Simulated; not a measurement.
# Pb2Cs2Nb4Br2, a composed functional: a self-consistent calculation at fixed positions

Program: an electronic-structure code (development build), plane waves with its own PAW datasets. The cell is a known structure type with other elements put in, at an estimated volume. It was generated, and needn't be a real material.

## Input

Lengths are in Å, energies in eV and positions fractional. Keys for the starting density, mixing and convergence are left out.

```yaml
crystal:
  lattice:
    - [5.18006512, 0.0, 0.0]
    - [0.0, 13.98023187, 0.0]
    - [-0.18753283, 0.0, 4.70609708]
  atoms:
    - { symbol: Pb, position: [0.0, 0.0, 0.5] }
    - { symbol: Pb, position: [0.0, 0.5, 0.5] }
    - { symbol: Cs, position: [0.35556, 0.25, 0.48626] }
    - { symbol: Cs, position: [0.64444, 0.75, 0.51374] }
    - { symbol: Nb, position: [0.99848, 0.14368, 0.00569] }
    - { symbol: Nb, position: [0.00152, 0.64368, 0.99431] }
    - { symbol: Nb, position: [0.00152, 0.85632, 0.99431] }
    - { symbol: Nb, position: [0.99848, 0.35632, 0.00569] }
    - { symbol: Br, position: [0.5, 0.0, 0.5] }
    - { symbol: Br, position: [0.5, 0.5, 0.5] }
kpoints:
  mp_grid: { grid: [4, 2, 4], shift: [0.0, 0.0, 0.5] }
magnetization:
  spin_polarized: false
scf:
  occupations: { method: fermi_dirac }
  lower_state_search: "off"
hamiltonian:
  pseudopotentials: { kind: paw }
  xc:
    exchange: { pbe: { weight: 1.0, kappa: 0.972, mu: 0.1291 } }
    correlation: lyp
basis:
  ecutwfc: 420
```

## Result

- Free energy: -58040.0190 eV per cell, -5804.0019 eV per atom (its zero depends on the PAW datasets)
- Energy extrapolated to zero smearing: -58039.6423 eV per cell
- Valence electrons: 112
- k-points at the start of the run: 16
- Spin: not polarised

Electrons near each atom are the smooth valence density's integral over a sphere (radii in Å: Pb 1.40, Cs 1.40, Nb 1.40, Br 1.40). The spheres may overlap, only waves up to 11 Å⁻¹ are summed, and the values aren't ionic charges.

| Atom | Electrons |
|---|---|
| Pb 1 | 12.24 |
| Pb 2 | 12.24 |
| Cs 3 | 6.72 |
| Cs 4 | 6.72 |
| Nb 5 | 11.06 |
| Nb 6 | 11.06 |
| Nb 7 | 11.06 |
| Nb 8 | 11.06 |
| Br 9 | 6.22 |
| Br 10 | 6.22 |

Long-wave Fourier components of the smooth valence density, as its integral over the cell times exp(-iG·r), in electrons:

| h k l | d, Å | Re | Im |
|---|---|---|---|
| 0 2 0 | 6.990 | 11.5 | 0.00 |
| 1 0 0 | 5.176 | 45.0 | 0.00 |
| 1 1 0 | 4.854 | -8.53 | 0.00 |
| 1 -1 0 | 4.854 | 8.53 | 0.00 |
| 0 0 1 | 4.706 | -3.11 | 0.00 |
| 0 1 1 | 4.460 | -1.96 | 0.00 |
| 0 1 -1 | 4.460 | 1.96 | 0.00 |
| 1 2 0 | 4.160 | 8.33 | 0.00 |
| 1 -2 0 | 4.160 | 8.33 | 0.00 |
| 0 2 1 | 3.904 | -26.4 | 0.00 |
| 0 2 -1 | 3.904 | -26.4 | 0.00 |
| 1 0 -1 | 3.553 | 27.2 | 0.00 |
| 0 4 0 | 3.495 | 5.14 | 0.00 |
| 1 3 0 | 3.463 | 6.00 | 0.00 |

This state isn't known to be the ground state.
